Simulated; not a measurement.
# AuTmSn, r2SCAN: a self-consistent calculation at fixed positions

Program: an electronic-structure code (development build), plane waves with its own PAW datasets. The cell matches entry 1510303 of the Crystallography Open Database, at 1.028 times its volume per atom.

## Input

Lengths are in Å, energies in eV and positions fractional. Keys for the starting density, mixing and convergence are left out.

```yaml
crystal:
  lattice:
    - [0.0, 3.326044, 3.326044]
    - [3.326044, 0.0, 3.326044]
    - [3.326044, 3.326044, 0.0]
  atoms:
    - { symbol: Au, position: [0.25, 0.25, 0.25] }
    - { symbol: Tm, position: [0.5, 0.5, 0.5] }
    - { symbol: Sn, position: [0.0, 0.0, 0.0] }
kpoints:
  mp_grid: { grid: [5, 5, 5], shift: [0.0, 0.0, 0.0] }
magnetization:
  spin_polarized: false
scf:
  occupations: { method: fermi_dirac, width: 0.0597 }
  lower_state_search: standard
hamiltonian:
  pseudopotentials: { kind: paw }
  xc: r2scan
basis:
  ecutwfc: 500
```

## Result

- Free energy: -32126.4389 eV per cell, -10708.8130 eV per atom (its zero depends on the PAW datasets)
- Energy extrapolated to zero smearing: -32126.3503 eV per cell
- Valence electrons: 56
- k-points at the start of the run: 63 (the crystal's symmetry wasn't imposed)
- Spin: not polarised

Electrons near each atom are the smooth valence density's integral over a sphere (radii in Å: Au 1.40, Tm 1.40, Sn 1.40). The spheres may overlap, only waves up to 11 Å⁻¹ are summed, and the values aren't ionic charges.

| Atom | Electrons |
|---|---|
| Au 1 | 18.01 |
| Tm 2 | 20.87 |
| Sn 3 | 12.27 |

Long-wave Fourier components of the smooth valence density, as its integral over the cell times exp(-iG·r), in electrons:

| h k l | d, Å | Re | Im |
|---|---|---|---|
| 0 0 1 | 3.841 | -7.97 | -14.1 |
| 0 1 0 | 3.841 | -7.97 | -14.1 |
| 1 0 0 | 3.841 | -7.97 | -14.1 |
| 1 1 1 | 3.841 | -7.97 | 14.1 |
| 0 1 1 | 3.326 | 12.8 | 0.00 |
| 1 0 1 | 3.326 | 12.8 | 0.00 |
| 1 1 0 | 3.326 | 12.8 | 0.00 |
| 0 1 -1 | 2.352 | 28.7 | 0.00 |
| 1 0 -1 | 2.352 | 28.7 | 0.00 |
| 1 1 2 | 2.352 | 28.7 | 0.00 |
| 1 2 1 | 2.352 | 28.7 | 0.00 |
| 1 -1 0 | 2.352 | 28.7 | 0.00 |
| 2 1 1 | 2.352 | 28.7 | 0.00 |
| 0 1 2 | 2.006 | -6.49 | 6.96 |

This state isn't known to be the ground state.
